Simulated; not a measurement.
# NS2Cl6In, HSE06: a self-consistent calculation at fixed positions

Program: an electronic-structure code (development build), plane waves with its own PAW datasets. The cell is a crystal's, with a point defect. It was generated, and needn't be a real material.

## Input

Lengths are in Å, energies in eV and positions fractional. Keys for the starting density, mixing and convergence are left out.

```yaml
crystal:
  lattice:
    - [0.097998, -0.127203, 7.100685]
    - [4.687552, -4.034912, 3.686542]
    - [4.615115, 4.064713, -3.557647]
  atoms:
    - { symbol: "N", position: [0.995134, 0.471512, 0.481537] }
    - { symbol: S, position: [0.183357, 0.301605, 0.691286] }
    - { symbol: S, position: [0.829916, 0.699896, 0.344345] }
    - { symbol: Cl, position: [0.326089, 0.678081, 0.313348] }
    - { symbol: Cl, position: [0.727813, 0.275638, 0.686209] }
    - { symbol: In, position: [0.994503, 0.997229, 0.005436] }
    - { symbol: Cl, position: [0.233905, 0.181436, 0.135372] }
    - { symbol: Cl, position: [0.2417, 0.822461, 0.817843] }
    - { symbol: Cl, position: [0.775473, 0.180189, 0.157253] }
    - { symbol: Cl, position: [0.752859, 0.803733, 0.797742] }
kpoints:
  mp_grid: { grid: [2, 2, 2], shift: [0, 0, 0] }
magnetization:
  spin_polarized: false
scf:
  occupations: { method: cold, width: 0.0107 }
hamiltonian:
  pseudopotentials: { kind: paw }
  xc: hse06
total_charge: -1
basis:
  ecutwfc: 420
```

## Result

The hybrid ran on the mesh above. Its free energy and density were then corrected to a 4×3×3 mesh, by adding the change that a PBE run showed between the two meshes.

- Free energy: -14269.1289 eV per cell, -1426.9129 eV per atom (its zero depends on the PAW datasets)
- Valence electrons: 73
- k-points at the start of the run: 8
- Spin: not polarised

Electrons near each atom are the smooth valence density's integral over a sphere (radii in Å: N 1.02, S 1.32, Cl 1.28, In 1.40). The spheres may overlap, only waves up to 11 Å⁻¹ are summed, and the values aren't ionic charges.

| Atom | Electrons |
|---|---|
| N 1 | 5.32 |
| S 2 | 5.73 |
| S 3 | 5.74 |
| Cl 4 | 6.17 |
| Cl 5 | 6.17 |
| In 6 | 11.88 |
| Cl 7 | 6.26 |
| Cl 8 | 6.20 |
| Cl 9 | 6.45 |
| Cl 10 | 6.22 |

Long-wave Fourier components of the smooth valence density, as its integral over the cell times exp(-iG·r), in electrons:

| h k l | d, Å | Re | Im |
|---|---|---|---|
| 0 0 1 | 6.072 | 9.04 | 1.28 |
| 0 1 0 | 6.030 | 9.65 | -0.88 |
| 1 1 0 | 5.718 | 9.46 | -1.86 |
| 1 0 -1 | 5.567 | 9.64 | -1.97 |
| 1 1 -1 | 5.396 | 14.4 | 1.45 |
| 1 0 0 | 5.207 | 17.0 | 0.84 |
| 0 1 1 | 4.650 | 19.3 | -0.45 |
| 0 1 -1 | 3.984 | 19.7 | -3.26 |
| 1 2 0 | 3.551 | 10.2 | 0.23 |
| 2 1 -1 | 3.548 | 9.56 | 2.33 |
| 1 1 1 | 3.512 | 11.8 | -1.23 |
| 1 0 -2 | 3.494 | 9.89 | 0.45 |
| 1 -1 -1 | 3.426 | 10.6 | -0.19 |
| 1 2 -1 | 3.307 | 3.00 | -1.08 |

This state isn't known to be the ground state.
